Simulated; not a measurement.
# Se4Tl2Fe2, PBE with spin-orbit coupling: a self-consistent calculation at fixed positions

Program: an electronic-structure code (development build), plane waves with its own PAW datasets. The cell is strained, with displaced atoms. It was generated, and needn't be a real material.

## Input

Lengths are in Å, energies in eV and positions fractional. Keys for the starting density, mixing and convergence are left out.

```yaml
crystal:
  lattice:
    - [0.001157, 5.384319, 0.01008]
    - [5.873913, -2.690898, -0.003666]
    - [3.292005, -0.010802, -6.143418]
  atoms:
    - { symbol: Se, position: [0.546297, 0.083748, 0.708904] }
    - { symbol: Se, position: [0.468911, 0.932188, 0.30216] }
    - { symbol: Tl, position: [0.184762, 0.353059, 0.339739] }
    - { symbol: Tl, position: [0.826231, 0.634393, 0.633271] }
    - { symbol: Fe, position: [0.251076, 0.005216, 0.003362] }
    - { symbol: Fe, position: [0.747043, 0.013709, 0.988685] }
    - { symbol: Se, position: [0.202877, 0.390118, 0.880511] }
    - { symbol: Se, position: [0.84454, 0.632077, 0.069208] }
kpoints:
  mp_grid: { grid: [4, 4, 3], shift: [0.5, 0.5, 0.0] }
magnetization:
  noncollinear: true
  spin_orbit: true
scf:
  occupations: { method: gaussian, width: 0.026 }
hamiltonian:
  pseudopotentials: { kind: paw_fr }
  xc: pbe
basis:
  ecutwfc: 420
```

## Result

- Free energy: -53799.3693 eV per cell, -6724.9212 eV per atom (its zero depends on the PAW datasets)
- Energy extrapolated to zero smearing: -53799.3683 eV per cell
- Valence electrons: 122
- k-points at the start of the run: 24
- Spin: spinor wavefunctions, with every site's spin moment under 0.01 μB

Electrons near each atom are the smooth valence density's integral over a sphere (radii in Å: Se 1.40, Tl 1.40, Fe 1.40). The spheres may overlap, only waves up to 11 Å⁻¹ are summed, and the values aren't ionic charges.

| Atom | Electrons |
|---|---|
| Se 1 | 15.13 |
| Se 2 | 14.99 |
| Tl 3 | 11.17 |
| Tl 4 | 11.19 |
| Fe 5 | 15.86 |
| Fe 6 | 15.83 |
| Se 7 | 14.98 |
| Se 8 | 14.95 |

Long-wave Fourier components of the smooth valence density, as its integral over the cell times exp(-iG·r), in electrons:

| h k l | d, Å | Re | Im |
|---|---|---|---|
| 0 0 1 | 6.144 | 31.3 | 3.65 |
| 0 1 1 | 5.415 | 22.7 | -2.56 |
| 0 1 0 | 5.179 | 19.7 | -2.00 |
| 1 0 0 | 4.782 | -6.57 | -0.77 |
| 1 -1 0 | 4.773 | -10.7 | -1.43 |
| 1 -1 -1 | 4.252 | 3.83 | -1.91 |
| 1 0 1 | 4.240 | 4.07 | -0.84 |
| 0 1 2 | 3.453 | 23.6 | 7.71 |
| 1 0 -1 | 3.433 | 16.7 | -0.01 |
| 1 -1 1 | 3.421 | 10.5 | -0.97 |
| 0 1 -1 | 3.271 | 0.91 | 2.60 |
| 1 1 1 | 3.156 | -20.5 | 3.59 |
| 1 -2 -1 | 3.156 | -20.4 | 0.65 |
| 0 0 2 | 3.072 | 8.78 | 4.42 |

A later search on this cell and these settings reached a state 135 meV per atom lower, so the state above isn't the ground state.
